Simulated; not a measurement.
# Ca4Si6Ag2, PBE: a self-consistent calculation at fixed positions

Program: an electronic-structure code (development build), plane waves with its own PAW datasets. The cell is strained, with displaced atoms. It was generated, and needn't be a real material.

## Input

Lengths are in Å, energies in eV and positions fractional. Keys for the starting density, mixing and convergence are left out.

```yaml
crystal:
  lattice:
    - [-3.954477, 7.078667, 0.04296]
    - [4.061094, 0.087413, 4.235772]
    - [4.162268, 7.198727, 0.048196]
  atoms:
    - { symbol: Ca, position: [0.24037, 0.470389, 0.780201] }
    - { symbol: Ca, position: [0.751706, 0.519737, 0.236679] }
    - { symbol: Ca, position: [0.261211, 0.509879, 0.26242] }
    - { symbol: Ca, position: [0.758678, 0.508323, 0.738316] }
    - { symbol: Si, position: [0.831154, 0.964381, 0.331476] }
    - { symbol: Si, position: [0.128484, 0.996603, 0.708446] }
    - { symbol: Si, position: [0.672852, 0.981632, 0.172221] }
    - { symbol: Si, position: [0.358389, 0.012108, 0.805773] }
    - { symbol: Si, position: [0.158217, 0.007031, 0.146326] }
    - { symbol: Si, position: [0.816505, 0.005602, 0.825627] }
    - { symbol: Ag, position: [0.625944, 0.976847, 0.66447] }
    - { symbol: Ag, position: [0.296395, 0.95264, 0.351762] }
kpoints:
  mp_grid: { grid: [4, 4, 4], shift: [0.0, 0.0, 0.5] }
magnetization:
  spin_polarized: false
scf:
  occupations: { method: fermi_dirac, width: 0.0811 }
  lower_state_search: "off"
hamiltonian:
  pseudopotentials: { kind: paw }
  xc: pbe
basis:
  ecutwfc: 420
```

## Result

- Free energy: -26266.3455 eV per cell, -2188.8621 eV per atom (its zero depends on the PAW datasets)
- Energy extrapolated to zero smearing: -26266.3155 eV per cell
- Valence electrons: 102
- k-points at the start of the run: 32
- Spin: not polarised

Electrons near each atom are the smooth valence density's integral over a sphere (radii in Å: Ca 1.40, Si 1.40, Ag 1.40). The spheres may overlap, only waves up to 11 Å⁻¹ are summed, and the values aren't ionic charges.

| Atom | Electrons |
|---|---|
| Ca 1 | 8.55 |
| Ca 2 | 8.53 |
| Ca 3 | 8.47 |
| Ca 4 | 8.48 |
| Si 5 | 3.73 |
| Si 6 | 3.52 |
| Si 7 | 3.51 |
| Si 8 | 4.14 |
| Si 9 | 3.66 |
| Si 10 | 3.55 |
| Ag 11 | 18.61 |
| Ag 12 | 18.25 |

Long-wave Fourier components of the smooth valence density, as its integral over the cell times exp(-iG·r), in electrons:

| h k l | d, Å | Re | Im |
|---|---|---|---|
| 1 0 1 | 7.136 | -11.1 | -2.85 |
| 0 1 1 | 5.480 | -10.3 | -2.52 |
| 0 0 1 | 5.440 | -14.3 | 1.46 |
| 1 0 0 | 5.394 | -13.1 | -3.22 |
| 1 -1 0 | 5.365 | -13.2 | 0.14 |
| 0 1 0 | 4.233 | 14.2 | 7.55 |
| 1 -1 -1 | 4.057 | 26.2 | 3.34 |
| 1 1 2 | 3.749 | 20.2 | 10.0 |
| 1 0 2 | 3.715 | 30.0 | 3.29 |
| 2 0 1 | 3.670 | 22.7 | 12.0 |
| 1 1 1 | 3.661 | -11.3 | -7.28 |
| 2 -1 1 | 3.640 | 25.8 | 5.53 |
| 1 -1 1 | 3.620 | -7.99 | 0.40 |
| 0 1 2 | 3.572 | 6.54 | -3.50 |

This state isn't known to be the ground state.
